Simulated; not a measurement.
# P3Ag3Ca3, PBE: a self-consistent calculation at fixed positions

Program: an electronic-structure code (development build), plane waves with its own PAW datasets. The cell is strained, with displaced atoms. It was generated, and needn't be a real material. It carries a charge of +2 e.

## Input

Lengths are in Å, energies in eV and positions fractional. Keys for the starting density, mixing and convergence are left out.

```yaml
crystal:
  lattice:
    - [6.846771, -0.001236, 0.011799]
    - [-3.424456, 5.970857, -0.103079]
    - [0.006991, -0.066483, 4.044615]
  atoms:
    - { symbol: P, position: [0.338674, 0.666997, 0.971061] }
    - { symbol: P, position: [0.671341, 0.349522, 0.021634] }
    - { symbol: Ag, position: [0.261068, 0.997054, 0.002542] }
    - { symbol: Ag, position: [0.765351, 0.760824, 0.017064] }
    - { symbol: Ag, position: [0.013282, 0.263714, 0.003855] }
    - { symbol: Ca, position: [0.581971, 0.00222, 0.499126] }
    - { symbol: Ca, position: [0.410539, 0.418978, 0.493736] }
    - { symbol: Ca, position: [0.999019, 0.575283, 0.495439] }
    - { symbol: P, position: [0.999224, 0.007936, 0.493506] }
kpoints:
  mp_grid: { grid: [3, 3, 5], shift: [0.5, 0.0, 0.5] }
magnetization:
  spin_polarized: false
scf:
  occupations: { method: methfessel_paxton, width: 0.0354 }
  lower_state_search: "off"
hamiltonian:
  pseudopotentials: { kind: paw }
  xc: pbe
total_charge: 2
basis:
  ecutwfc: 420
```

## Result

- Free energy: -30518.9572 eV per cell, -3390.9952 eV per atom (its zero depends on the PAW datasets)
- Energy extrapolated to zero smearing: -30518.9569 eV per cell
- Valence electrons: 100
- k-points at the start of the run: 23
- Spin: not polarised

Electrons near each atom are the smooth valence density's integral over a sphere (radii in Å: P 1.39, Ag 1.40, Ca 1.40). The spheres may overlap, only waves up to 11 Å⁻¹ are summed, and the values aren't ionic charges.

| Atom | Electrons |
|---|---|
| P 1 | 4.48 |
| P 2 | 4.44 |
| Ag 3 | 18.05 |
| Ag 4 | 18.08 |
| Ag 5 | 18.08 |
| Ca 6 | 8.48 |
| Ca 7 | 8.52 |
| Ca 8 | 8.51 |
| P 9 | 4.40 |

Long-wave Fourier components of the smooth valence density, as the integral over the cell of the density times exp(-iG·r), in electrons:

| h k l | d, Å | Re | Im |
|---|---|---|---|
| 0 1 0 | 5.968 | 9.87 | -0.02 |
| 1 -1 0 | 5.940 | 9.31 | 0.32 |
| 1 0 0 | 5.938 | 11.3 | -1.60 |
| 0 0 1 | 4.043 | 26.7 | -2.71 |
| 1 -2 0 | 3.440 | -15.2 | -17.3 |
| 1 1 0 | 3.439 | -17.6 | -14.1 |
| 2 -1 0 | 3.423 | -11.1 | 17.7 |
| 0 1 -1 | 3.399 | 13.0 | 0.78 |
| 1 -1 1 | 3.373 | 12.1 | -2.61 |
| 1 0 -1 | 3.363 | 12.1 | -0.41 |
| 1 0 1 | 3.321 | 15.5 | -1.52 |
| 1 -1 -1 | 3.313 | 13.3 | 0.68 |
| 0 1 1 | 3.297 | 13.8 | 0.62 |
| 0 2 0 | 2.984 | -0.22 | 4.39 |

This state isn't known to be the ground state.
